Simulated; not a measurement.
# Sr2F12Pb2, r2SCAN: a self-consistent calculation at fixed positions

Program: an electronic-structure code (development build), plane waves with its own PAW datasets. The cell is disordered. It was generated, and needn't be a real material.

## Input

Lengths are in Å, energies in eV and positions fractional. Keys for the starting density, mixing and convergence are left out.

```yaml
crystal:
  lattice:
    - [6.02376, 0.035386, -1.01321]
    - [-0.381283, 5.909938, -0.686023]
    - [1.026439, -0.175467, 6.918005]
  atoms:
    - { symbol: Sr, position: [0.103064, 0.138591, 0.825714] }
    - { symbol: Sr, position: [0.003677, 0.57088, 0.47634] }
    - { symbol: F, position: [0.189353, 0.549139, 0.096577] }
    - { symbol: F, position: [0.345475, 0.563057, 0.819968] }
    - { symbol: F, position: [0.812353, 0.340708, 0.116959] }
    - { symbol: F, position: [0.401221, 0.316029, 0.138381] }
    - { symbol: F, position: [0.759689, 0.139923, 0.416638] }
    - { symbol: F, position: [0.558461, 0.407653, 0.374922] }
    - { symbol: F, position: [0.582722, 0.719871, 0.350133] }
    - { symbol: F, position: [0.627165, 0.631454, 0.72942] }
    - { symbol: F, position: [0.685726, 0.980417, 0.623221] }
    - { symbol: F, position: [0.528309, 0.588211, 0.089182] }
    - { symbol: F, position: [0.947126, 0.079111, 0.20377] }
    - { symbol: F, position: [0.96565, 0.762804, 0.121755] }
    - { symbol: Pb, position: [0.317239, 0.038029, 0.364683] }
    - { symbol: Pb, position: [0.603731, 0.969926, 0.993643] }
kpoints:
  mp_grid: { grid: [3, 3, 3], shift: [0.5, 0.0, 0.0] }
magnetization:
  spin_polarized: false
scf:
  occupations: { method: fermi_dirac, width: 0.0245 }
  lower_state_search: "off"
hamiltonian:
  pseudopotentials: { kind: paw }
  xc: r2scan
basis:
  ecutwfc: 500
```

## Result

- Free energy: -40651.4761 eV per cell, -2540.7173 eV per atom (its zero depends on the PAW datasets)
- Energy extrapolated to zero smearing: -40651.4499 eV per cell
- Valence electrons: 132
- k-points at the start of the run: 14
- Spin: not polarised

Electrons near each atom are the smooth valence density's integral over a sphere (radii in Å: Sr 1.40, F 0.96, Pb 1.40). The spheres may overlap, only waves up to 11 Å⁻¹ are summed, and the values aren't ionic charges.

| Atom | Electrons |
|---|---|
| Sr 1 | 7.87 |
| Sr 2 | 7.83 |
| F 3 | 6.55 |
| F 4 | 6.59 |
| F 5 | 6.62 |
| F 6 | 6.63 |
| F 7 | 6.60 |
| F 8 | 6.60 |
| F 9 | 6.56 |
| F 10 | 6.59 |
| F 11 | 6.60 |
| F 12 | 6.55 |
| F 13 | 6.63 |
| F 14 | 6.56 |
| Pb 15 | 11.75 |
| Pb 16 | 11.74 |

Long-wave Fourier components of the smooth valence density, as the integral over the cell of the density times exp(-iG·r), in electrons:

| h k l | d, Å | Re | Im |
|---|---|---|---|
| 0 0 1 | 6.917 | 9.87 | -26.9 |
| 1 0 0 | 6.102 | -17.1 | 10.6 |
| 0 1 0 | 5.891 | 1.50 | 0.23 |
| 0 1 -1 | 4.856 | 2.11 | 1.68 |
| 1 0 -1 | 4.635 | -1.02 | -5.31 |
| 1 0 1 | 4.519 | 1.04 | -6.34 |
| 1 -1 0 | 4.329 | 8.09 | 14.2 |
| 0 1 1 | 4.188 | -14.4 | 1.58 |
| 1 1 0 | 4.153 | 2.88 | 3.01 |
| 1 -1 1 | 3.830 | -9.32 | 14.7 |
| 1 1 -1 | 3.770 | 1.10 | 13.6 |
| 1 -1 -1 | 3.527 | 19.4 | 7.16 |
| 0 0 2 | 3.458 | 0.95 | -2.82 |
| 1 1 1 | 3.382 | 6.48 | 0.09 |

This state isn't known to be the ground state.
